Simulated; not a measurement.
# MgF3Ti, a composed functional: a self-consistent calculation at fixed positions

Program: an electronic-structure code (development build), plane waves with its own PAW datasets. The cell is a known structure type with other elements put in, at an estimated volume. It was generated, and needn't be a real material.

## Input

Lengths are in Å, energies in eV and positions fractional. Keys for the starting density, mixing and convergence are left out.

```yaml
crystal:
  lattice:
    - [3.75958928, 0.0, 0.0]
    - [0.0, 3.75958928, 0.0]
    - [0.0, 0.0, 3.75958928]
  atoms:
    - { symbol: Mg, position: [0.0, 0.0, 0.0] }
    - { symbol: F, position: [0.0, 0.5, 0.5] }
    - { symbol: F, position: [0.5, 0.0, 0.5] }
    - { symbol: F, position: [0.5, 0.5, 0.0] }
    - { symbol: Ti, position: [0.5, 0.5, 0.5] }
kpoints:
  mp_grid: { grid: [5, 5, 5], shift: [0.0, 0.0, 0.0] }
magnetization:
  spin_polarized: false
scf:
  occupations: { method: fermi_dirac }
  lower_state_search: "off"
hamiltonian:
  pseudopotentials: { kind: paw }
  xc: { exchange: rpw86, correlation: lyp }
basis:
  ecutwfc: 420
```

## Result

- Free energy: -6905.7039 eV per cell, -1381.1408 eV per atom (its zero depends on the PAW datasets)
- Energy extrapolated to zero smearing: -6905.6357 eV per cell
- Valence electrons: 43
- k-points at the start of the run: 10
- Spin: not polarised

Electrons near each atom are the smooth valence density's integral over a sphere (radii in Å: Mg 1.40, F 0.96, Ti 1.40). The spheres may overlap, only waves up to 11 Å⁻¹ are summed, and the values aren't ionic charges.

| Atom | Electrons |
|---|---|
| Mg 1 | 8.96 |
| F 2 | 6.85 |
| F 3 | 6.85 |
| F 4 | 6.85 |
| Ti 5 | 12.70 |

Long-wave Fourier components of the smooth valence density, as its integral over the cell times exp(-iG·r), in electrons:

| h k l | d, Å | Re | Im |
|---|---|---|---|
| 0 0 1 | 3.760 | -6.68 | 0.00 |
| 0 1 0 | 3.760 | -6.68 | 0.00 |
| 1 0 0 | 3.760 | -6.68 | 0.00 |
| 0 1 1 | 2.658 | 8.34 | 0.00 |
| 0 1 -1 | 2.658 | 8.34 | 0.00 |
| 1 0 1 | 2.658 | 8.34 | 0.00 |
| 1 0 -1 | 2.658 | 8.34 | 0.00 |
| 1 1 0 | 2.658 | 8.34 | 0.00 |
| 1 -1 0 | 2.658 | 8.34 | 0.00 |
| 1 1 1 | 2.171 | 13.7 | 0.00 |
| 1 1 -1 | 2.171 | 13.7 | 0.00 |
| 1 -1 1 | 2.171 | 13.7 | 0.00 |
| 1 -1 -1 | 2.171 | 13.7 | 0.00 |
| 0 0 2 | 1.880 | 21.3 | 0.00 |

This state isn't known to be the ground state.
